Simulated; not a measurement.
# Sb2K6, r2SCAN with spin-orbit coupling: a self-consistent calculation at fixed positions

Program: an electronic-structure code (development build), plane waves with its own PAW datasets. The cell is strained, with displaced atoms. It was generated, and needn't be a real material.

## Input

Lengths are in Å, energies in eV and positions fractional. Keys for the starting density, mixing and convergence are left out.

```yaml
crystal:
  lattice:
    - [2.913392, 5.165495, -0.107789]
    - [-2.894629, 5.154662, 0.043767]
    - [-0.268977, -0.065602, 10.37401]
  atoms:
    - { symbol: Sb, position: [0.312254, 0.339791, 0.263713] }
    - { symbol: Sb, position: [0.688651, 0.672377, 0.753805] }
    - { symbol: K, position: [0.017432, 0.00807, 0.250554] }
    - { symbol: K, position: [0.999728, 0.012788, 0.744861] }
    - { symbol: K, position: [0.308887, 0.340654, 0.589551] }
    - { symbol: K, position: [0.643742, 0.679968, 0.082892] }
    - { symbol: K, position: [0.343421, 0.340093, 0.930441] }
    - { symbol: K, position: [0.689008, 0.663571, 0.409914] }
kpoints:
  mp_grid: { grid: [4, 4, 2], shift: [0.0, 0.5, 0.0] }
magnetization:
  noncollinear: true
  spin_orbit: true
scf:
  occupations: { method: cold, width: 0.0465 }
hamiltonian:
  pseudopotentials: { kind: paw_fr }
  xc: r2scan
basis:
  ecutwfc: 500
```

## Result

- Free energy: -22232.6624 eV per cell, -2779.0828 eV per atom (its zero depends on the PAW datasets)
- Energy extrapolated to zero smearing: -22232.6624 eV per cell
- Valence electrons: 84
- k-points at the start of the run: 16
- Spin: spinor wavefunctions, with every site's spin moment under 0.01 μB

Electrons near each atom are the smooth valence density's integral over a sphere (radii in Å: Sb 1.40, K 1.40). The spheres may overlap, only waves up to 11 Å⁻¹ are summed, and the values aren't ionic charges.

| Atom | Electrons |
|---|---|
| Sb 1 | 13.16 |
| Sb 2 | 13.15 |
| K 3 | 7.87 |
| K 4 | 7.87 |
| K 5 | 7.85 |
| K 6 | 7.84 |
| K 7 | 7.84 |
| K 8 | 7.85 |

Long-wave Fourier components of the smooth valence density, as its integral over the cell times exp(-iG·r), in electrons:

| h k l | d, Å | Re | Im |
|---|---|---|---|
| 0 0 1 | 10.363 | -0.51 | -0.59 |
| 0 0 2 | 5.181 | -25.2 | 1.73 |
| 1 1 0 | 5.160 | -15.9 | -0.82 |
| 1 0 0 | 5.064 | -8.99 | -1.09 |
| 0 1 0 | 5.051 | -12.8 | 0.09 |
| 1 0 -1 | 4.645 | 8.59 | 0.14 |
| 1 1 -1 | 4.642 | -5.28 | -0.39 |
| 0 1 1 | 4.612 | -8.59 | 1.78 |
| 1 1 1 | 4.596 | 8.91 | -1.08 |
| 0 1 -1 | 4.472 | 9.25 | 0.60 |
| 1 0 1 | 4.460 | -13.7 | 1.37 |
| 1 0 -2 | 3.719 | -8.88 | 0.27 |
| 0 1 2 | 3.690 | -7.05 | -1.90 |
| 1 1 -2 | 3.679 | -3.84 | 3.15 |

This state isn't known to be the ground state.
